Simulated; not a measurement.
# HCs2Cl6, a composed functional: a self-consistent calculation at fixed positions

Program: an electronic-structure code (development build), plane waves with its own PAW datasets. The cell is a known structure type with other elements put in, then strained and with its atoms displaced. It was generated, and needn't be a real material.

## Input

Lengths are in Å, energies in eV and positions fractional. Keys for the starting density, mixing and convergence are left out.

```yaml
crystal:
  lattice:
    - [0.080575, 5.068574, 5.008799]
    - [4.923553, 0.09382, 4.995553]
    - [4.940092, 5.071868, 0.077281]
  atoms:
    - { symbol: H, position: [0.965859, 0.010628, 0.99552] }
    - { symbol: Cs, position: [0.236379, 0.253478, 0.276742] }
    - { symbol: Cs, position: [0.750365, 0.740521, 0.757827] }
    - { symbol: Cl, position: [0.232334, 0.747388, 0.780196] }
    - { symbol: Cl, position: [0.777722, 0.219023, 0.755085] }
    - { symbol: Cl, position: [0.754975, 0.231298, 0.244674] }
    - { symbol: Cl, position: [0.24326, 0.726437, 0.250998] }
    - { symbol: Cl, position: [0.786201, 0.761554, 0.231652] }
    - { symbol: Cl, position: [0.23789, 0.221431, 0.777974] }
kpoints:
  mp_grid: { grid: [3, 3, 3], shift: [0.0, 0.5, 0.5] }
magnetization:
  spin_polarized: false
scf:
  occupations: { method: fermi_dirac }
  lower_state_search: "off"
hamiltonian:
  pseudopotentials: { kind: paw }
  xc: { exchange: { pbe: 0.48, slater: 0.52 }, correlation: pbe }
basis:
  ecutwfc: 420
```

## Result

- Free energy: -17432.8513 eV per cell, -1936.9835 eV per atom (its zero depends on the PAW datasets)
- Energy extrapolated to zero smearing: -17432.5802 eV per cell
- Valence electrons: 61
- k-points at the start of the run: 14
- Spin: not polarised

Electrons near each atom are the smooth valence density's integral over a sphere (radii in Å: H 0.66, Cs 1.40, Cl 1.28). The spheres may overlap, only waves up to 11 Å⁻¹ are summed, and the values aren't ionic charges.

| Atom | Electrons |
|---|---|
| H 1 | 0.32 |
| Cs 2 | 6.68 |
| Cs 3 | 6.68 |
| Cl 4 | 5.96 |
| Cl 5 | 6.00 |
| Cl 6 | 5.97 |
| Cl 7 | 5.97 |
| Cl 8 | 5.98 |
| Cl 9 | 5.97 |

Long-wave Fourier components of the smooth valence density, as its integral over the cell times exp(-iG·r), in electrons:

| h k l | d, Å | Re | Im |
|---|---|---|---|
| 1 1 1 | 5.822 | 5.20 | 0.13 |
| 0 0 1 | 5.703 | 3.10 | -0.04 |
| 1 0 0 | 5.697 | 5.10 | 0.00 |
| 0 1 0 | 5.679 | 2.51 | 0.07 |
| 1 0 1 | 5.022 | -0.01 | 0.31 |
| 1 1 0 | 4.963 | 0.30 | 1.94 |
| 0 1 1 | 4.891 | 0.19 | 3.00 |
| 2 1 1 | 3.562 | 0.57 | 1.63 |
| 1 1 2 | 3.538 | 0.10 | -1.97 |
| 1 2 1 | 3.506 | 0.09 | 1.15 |
| 0 1 -1 | 3.499 | 0.29 | -0.13 |
| 1 -1 0 | 3.470 | 0.17 | 1.44 |
| 1 0 -1 | 3.461 | 0.32 | 0.27 |
| 2 1 2 | 3.053 | 0.28 | 0.08 |

This state isn't known to be the ground state.
